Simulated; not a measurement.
# Au12Si4, r2SCAN: a self-consistent calculation at fixed positions

Program: an electronic-structure code (development build), plane waves with its own PAW datasets. The cell is a known structure type with other elements put in, at an estimated volume. It was generated, and needn't be a real material.

## Input

Lengths are in Å, energies in eV and positions fractional. Keys for the starting density, mixing and convergence are left out.

```yaml
crystal:
  lattice:
    - [5.792468, 0.0, 0.0]
    - [-2.896234, 5.016425, 0.0]
    - [0.0, 0.0, 9.463635]
  atoms:
    - { symbol: Au, position: [0.5, 0.0, 0.0] }
    - { symbol: Au, position: [0.5, 0.5, 0.5] }
    - { symbol: Au, position: [0.0, 0.5, 0.0] }
    - { symbol: Au, position: [0.5, 0.0, 0.5] }
    - { symbol: Au, position: [0.5, 0.5, 0.0] }
    - { symbol: Au, position: [0.0, 0.5, 0.5] }
    - { symbol: Si, position: [0.3333, 0.6667, 0.25] }
    - { symbol: Si, position: [0.6666, 0.3333, 0.75] }
    - { symbol: Si, position: [0.0, 0.0, 0.0] }
    - { symbol: Si, position: [0.0, 0.0, 0.5] }
    - { symbol: Au, position: [0.833, 0.666, 0.25] }
    - { symbol: Au, position: [0.167, 0.833, 0.75] }
    - { symbol: Au, position: [0.334, 0.167, 0.25] }
    - { symbol: Au, position: [0.167, 0.334, 0.75] }
    - { symbol: Au, position: [0.833, 0.167, 0.25] }
    - { symbol: Au, position: [0.666, 0.833, 0.75] }
kpoints:
  mp_grid: { grid: [4, 4, 2], shift: [0.0, 0.0, 0.0] }
magnetization:
  spin_polarized: false
scf:
  occupations: { method: fermi_dirac, width: 0.0833 }
  lower_state_search: "off"
hamiltonian:
  pseudopotentials: { kind: paw }
  xc: r2scan
basis:
  ecutwfc: 500
```

## Result

- Free energy: -160514.2572 eV per cell, -10032.1411 eV per atom (its zero depends on the PAW datasets)
- Energy extrapolated to zero smearing: -160514.1711 eV per cell
- Valence electrons: 244
- k-points at the start of the run: 14
- Spin: not polarised

Electrons near each atom are the smooth valence density's integral over a sphere (radii in Å: Au 1.40, Si 1.40). The spheres may overlap, only waves up to 11 Å⁻¹ are summed, and the values aren't ionic charges.

| Atom | Electrons |
|---|---|
| Au 1 | 17.89 |
| Au 2 | 17.89 |
| Au 3 | 17.89 |
| Au 4 | 17.89 |
| Au 5 | 17.89 |
| Au 6 | 17.89 |
| Si 7 | 3.01 |
| Si 8 | 3.01 |
| Si 9 | 3.01 |
| Si 10 | 3.01 |
| Au 11 | 17.89 |
| Au 12 | 17.89 |
| Au 13 | 17.89 |
| Au 14 | 17.89 |
| Au 15 | 17.89 |
| Au 16 | 17.89 |

Long-wave Fourier components of the smooth valence density, as its integral over the cell times exp(-iG·r), in electrons:

| h k l | d, Å | Re | Im |
|---|---|---|---|
| 0 1 0 | 5.016 | -13.6 | 0.00 |
| 1 0 0 | 5.016 | -13.6 | 0.00 |
| 1 -1 0 | 5.016 | -13.6 | 0.00 |
| 0 0 2 | 4.732 | 0.02 | 0.00 |
| 0 1 1 | 4.432 | -22.5 | 0.00 |
| 0 1 -1 | 4.432 | 22.5 | 0.00 |
| 1 0 1 | 4.432 | 22.5 | 0.00 |
| 1 0 -1 | 4.432 | -22.5 | 0.00 |
| 1 -1 1 | 4.432 | -22.5 | 0.00 |
| 1 -1 -1 | 4.432 | 22.5 | 0.00 |
| 0 1 2 | 3.442 | -34.8 | 0.00 |
| 0 1 -2 | 3.442 | -34.8 | 0.00 |
| 1 0 2 | 3.442 | -34.8 | 0.00 |
| 1 0 -2 | 3.442 | -34.8 | 0.00 |

This state isn't known to be the ground state.
